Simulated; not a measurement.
# N6Ba2TbRu, PBE: a self-consistent calculation at fixed positions

Program: an electronic-structure code (development build), plane waves with its own PAW datasets. The cell is a known structure type with other elements put in, at an estimated volume. It was generated, and needn't be a real material.

## Input

Lengths are in Å, energies in eV and positions fractional. Keys for the starting density, mixing and convergence are left out.

```yaml
crystal:
  lattice:
    - [0.0, 4.17525298, 4.17525298]
    - [4.17525298, 0.0, 4.17525298]
    - [4.17525298, 4.17525298, 0.0]
  atoms:
    - { symbol: "N", position: [0.7343, 0.2657, 0.2657] }
    - { symbol: "N", position: [0.2657, 0.7343, 0.2657] }
    - { symbol: "N", position: [0.2657, 0.7343, 0.7343] }
    - { symbol: "N", position: [0.7343, 0.2657, 0.7343] }
    - { symbol: "N", position: [0.2657, 0.2657, 0.7343] }
    - { symbol: "N", position: [0.7343, 0.7343, 0.2657] }
    - { symbol: Ba, position: [0.25, 0.25, 0.25] }
    - { symbol: Ba, position: [0.75, 0.75, 0.75] }
    - { symbol: Tb, position: [0.0, 0.0, 0.0] }
    - { symbol: Ru, position: [0.5, 0.5, 0.5] }
kpoints:
  mp_grid: { grid: [4, 4, 4], shift: [0.0, 0.0, 0.0] }
magnetization:
  spin_polarized: true
scf:
  occupations: { method: gaussian, width: 0.1299 }
hamiltonian:
  pseudopotentials: { kind: paw }
  xc: pbe
basis:
  ecutwfc: 420
```

## Result

- Free energy: -30025.1211 eV per cell, -3002.5121 eV per atom (its zero depends on the PAW datasets)
- Energy extrapolated to zero smearing: -30025.0832 eV per cell
- Valence electrons: 85
- k-points at the start of the run: 8
- Spin: collinear
- Total spin moment of the cell: about 5.8 μB

Electrons near each atom are the smooth valence density's integral over a sphere (radii in Å: N 1.02, Ba 1.40, Tb 1.40, Ru 1.40). The spheres may overlap, only waves up to 11 Å⁻¹ are summed, and the values aren't ionic charges. The spin moments are the program's own, from other spheres that don't overlap.

| Atom | Electrons | Spin moment, μB |
|---|---|---|
| N 1 | 4.75 | -0.05 |
| N 2 | 4.75 | -0.05 |
| N 3 | 4.75 | -0.05 |
| N 4 | 4.75 | -0.05 |
| N 5 | 4.75 | -0.05 |
| N 6 | 4.75 | -0.05 |
| Ba 7 | 7.42 | 0.00 |
| Ba 8 | 7.42 | 0.00 |
| Tb 9 | 17.25 | 6.09 |
| Ru 10 | 16.13 | -0.01 |

Long-wave Fourier components of the smooth valence density, as its integral over the cell times exp(-iG·r), in electrons:

| h k l | d, Å | Re | Im |
|---|---|---|---|
| 0 0 1 | 4.821 | -0.11 | 0.00 |
| 0 1 0 | 4.821 | -0.11 | 0.00 |
| 1 0 0 | 4.821 | -0.11 | 0.00 |
| 1 1 1 | 4.821 | -0.11 | 0.00 |
| 0 1 1 | 4.175 | 23.5 | 0.00 |
| 1 0 1 | 4.175 | 23.5 | 0.00 |
| 1 1 0 | 4.175 | 23.5 | 0.00 |
| 0 1 -1 | 2.952 | 20.8 | 0.00 |
| 1 0 -1 | 2.952 | 20.8 | 0.00 |
| 1 1 2 | 2.952 | 20.8 | 0.00 |
| 1 2 1 | 2.952 | 20.8 | 0.00 |
| 1 -1 0 | 2.952 | 20.8 | 0.00 |
| 2 1 1 | 2.952 | 20.8 | 0.00 |
| 1 1 -1 | 2.518 | 2.48 | 0.00 |

This state isn't known to be the ground state. An open f shell has many self-consistent states, and a run often ends in a higher one.
